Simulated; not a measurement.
# Sb4Zr4Ni4, BLYP: a self-consistent calculation at fixed positions

Program: an electronic-structure code (development build), plane waves with its own PAW datasets. The cell is a known structure type with other elements put in, at an estimated volume. It was generated, and needn't be a real material.

## Input

Lengths are in Å, energies in eV and positions fractional. Keys for the starting density, mixing and convergence are left out.

```yaml
crystal:
  lattice:
    - [6.692394, 0.0, 0.0]
    - [0.0, 4.212457, 0.0]
    - [0.0, 0.0, 7.729548]
  atoms:
    - { symbol: Sb, position: [0.2584, 0.25, 0.109] }
    - { symbol: Sb, position: [0.2416, 0.75, 0.609] }
    - { symbol: Sb, position: [0.7584, 0.25, 0.391] }
    - { symbol: Sb, position: [0.7416, 0.75, 0.891] }
    - { symbol: Zr, position: [0.5201, 0.25, 0.6983] }
    - { symbol: Zr, position: [0.9799, 0.75, 0.1983] }
    - { symbol: Zr, position: [0.0201, 0.25, 0.8017] }
    - { symbol: Zr, position: [0.4799, 0.75, 0.3017] }
    - { symbol: Ni, position: [0.6549, 0.25, 0.068] }
    - { symbol: Ni, position: [0.8451, 0.75, 0.568] }
    - { symbol: Ni, position: [0.1549, 0.25, 0.432] }
    - { symbol: Ni, position: [0.3451, 0.75, 0.932] }
kpoints:
  mp_grid: { grid: [3, 4, 3], shift: [0.5, 0.0, 0.5] }
magnetization:
  spin_polarized: false
scf:
  occupations: { method: fermi_dirac }
  lower_state_search: "off"
hamiltonian:
  pseudopotentials: { kind: paw }
  xc: blyp
basis:
  ecutwfc: 420
```

## Result

- Free energy: -66189.4530 eV per cell, -5515.7877 eV per atom (its zero depends on the PAW datasets)
- Energy extrapolated to zero smearing: -66189.3399 eV per cell
- Valence electrons: 180
- k-points at the start of the run: 12
- Spin: not polarised

Electrons near each atom are the smooth valence density's integral over a sphere (radii in Å: Sb 1.40, Zr 1.40, Ni 1.38). The spheres may overlap, only waves up to 11 Å⁻¹ are summed, and the values aren't ionic charges.

| Atom | Electrons |
|---|---|
| Sb 1 | 13.54 |
| Sb 2 | 13.54 |
| Sb 3 | 13.54 |
| Sb 4 | 13.54 |
| Zr 5 | 10.08 |
| Zr 6 | 10.08 |
| Zr 7 | 10.08 |
| Zr 8 | 10.08 |
| Ni 9 | 17.78 |
| Ni 10 | 17.78 |
| Ni 11 | 17.78 |
| Ni 12 | 17.78 |

Long-wave Fourier components of the smooth valence density, as its integral over the cell times exp(-iG·r), in electrons:

| h k l | d, Å | Re | Im |
|---|---|---|---|
| 1 0 1 | 5.059 | -23.6 | 0.00 |
| 1 0 -1 | 5.059 | -23.6 | 0.00 |
| 0 0 2 | 3.865 | 24.0 | 0.00 |
| 0 1 1 | 3.699 | -23.2 | 0.00 |
| 0 1 -1 | 3.699 | 23.2 | 0.00 |
| 1 0 2 | 3.347 | -0.07 | 0.00 |
| 1 0 -2 | 3.347 | 0.07 | 0.00 |
| 2 0 0 | 3.346 | -34.0 | 0.00 |
| 1 1 1 | 3.237 | 12.3 | 0.00 |
| 1 1 -1 | 3.237 | 12.3 | 0.00 |
| 1 -1 1 | 3.237 | -12.3 | 0.00 |
| 1 -1 -1 | 3.237 | -12.3 | 0.00 |
| 2 0 1 | 3.071 | -13.2 | 0.00 |
| 2 0 -1 | 3.071 | 13.2 | 0.00 |

This state isn't known to be the ground state.
